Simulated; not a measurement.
# Pd6Ta2, PBE: a self-consistent calculation at fixed positions

Program: an electronic-structure code (development build), plane waves with its own PAW datasets. The cell is strained, with displaced atoms. It was generated, and needn't be a real material.

## Input

Lengths are in Å, energies in eV and positions fractional. Keys for the starting density, mixing and convergence are left out.

```yaml
crystal:
  lattice:
    - [-1.960594, 1.900267, 3.858592]
    - [3.766335, -0.0319, -0.059797]
    - [1.896794, 5.614724, -3.847757]
  atoms:
    - { symbol: Pd, position: [0.124625, 0.252651, 0.631474] }
    - { symbol: Pd, position: [0.620166, 0.243665, 0.118281] }
    - { symbol: Pd, position: [0.369681, 0.746654, 0.877367] }
    - { symbol: Pd, position: [0.852729, 0.728296, 0.38613] }
    - { symbol: Ta, position: [0.005549, 0.995849, 0.996493] }
    - { symbol: Ta, position: [0.514375, 0.003847, 0.500002] }
    - { symbol: Pd, position: [0.249124, 0.489782, 0.265734] }
    - { symbol: Pd, position: [0.74309, 0.494411, 0.742613] }
kpoints:
  mp_grid: { grid: [4, 5, 3], shift: [0.0, 0.0, 0.0] }
magnetization:
  spin_polarized: false
scf:
  occupations: { method: fermi_dirac }
  lower_state_search: "off"
hamiltonian:
  pseudopotentials: { kind: paw }
  xc: pbe
basis:
  ecutwfc: 420
```

## Result

- Free energy: -61703.2729 eV per cell, -7712.9091 eV per atom (its zero depends on the PAW datasets)
- Energy extrapolated to zero smearing: -61703.2334 eV per cell
- Valence electrons: 134
- k-points at the start of the run: 31
- Spin: not polarised

Electrons near each atom are the smooth valence density's integral over a sphere (radii in Å: Pd 1.40, Ta 1.40). The spheres may overlap, only waves up to 11 Å⁻¹ are summed, and the values aren't ionic charges.

| Atom | Electrons |
|---|---|
| Pd 1 | 17.89 |
| Pd 2 | 17.80 |
| Pd 3 | 17.84 |
| Pd 4 | 17.88 |
| Ta 5 | 11.41 |
| Ta 6 | 11.54 |
| Pd 7 | 17.81 |
| Pd 8 | 17.92 |

Long-wave Fourier components of the smooth valence density, as the integral over the cell of the density times exp(-iG·r), in electrons:

| h k l | d, Å | Re | Im |
|---|---|---|---|
| 0 0 1 | 6.738 | -2.03 | 1.93 |
| 1 0 0 | 4.224 | -1.97 | 1.17 |
| 1 0 -1 | 3.825 | -10.5 | -3.80 |
| 1 -1 -1 | 3.421 | -11.7 | -1.16 |
| 1 0 1 | 3.376 | -9.75 | -0.73 |
| 0 0 2 | 3.369 | -8.04 | 1.60 |
| 0 1 0 | 3.336 | -12.2 | -1.35 |
| 1 -1 0 | 3.330 | 0.50 | 0.20 |
| 0 1 1 | 3.248 | 3.16 | -0.09 |
| 1 -1 -2 | 2.832 | 1.79 | -2.42 |
| 1 0 -2 | 2.831 | -2.52 | 2.89 |
| 0 1 -1 | 2.784 | 3.15 | -1.06 |
| 1 -1 1 | 2.682 | -9.92 | -1.07 |
| 0 1 2 | 2.637 | -9.77 | 0.05 |

This state isn't known to be the ground state.
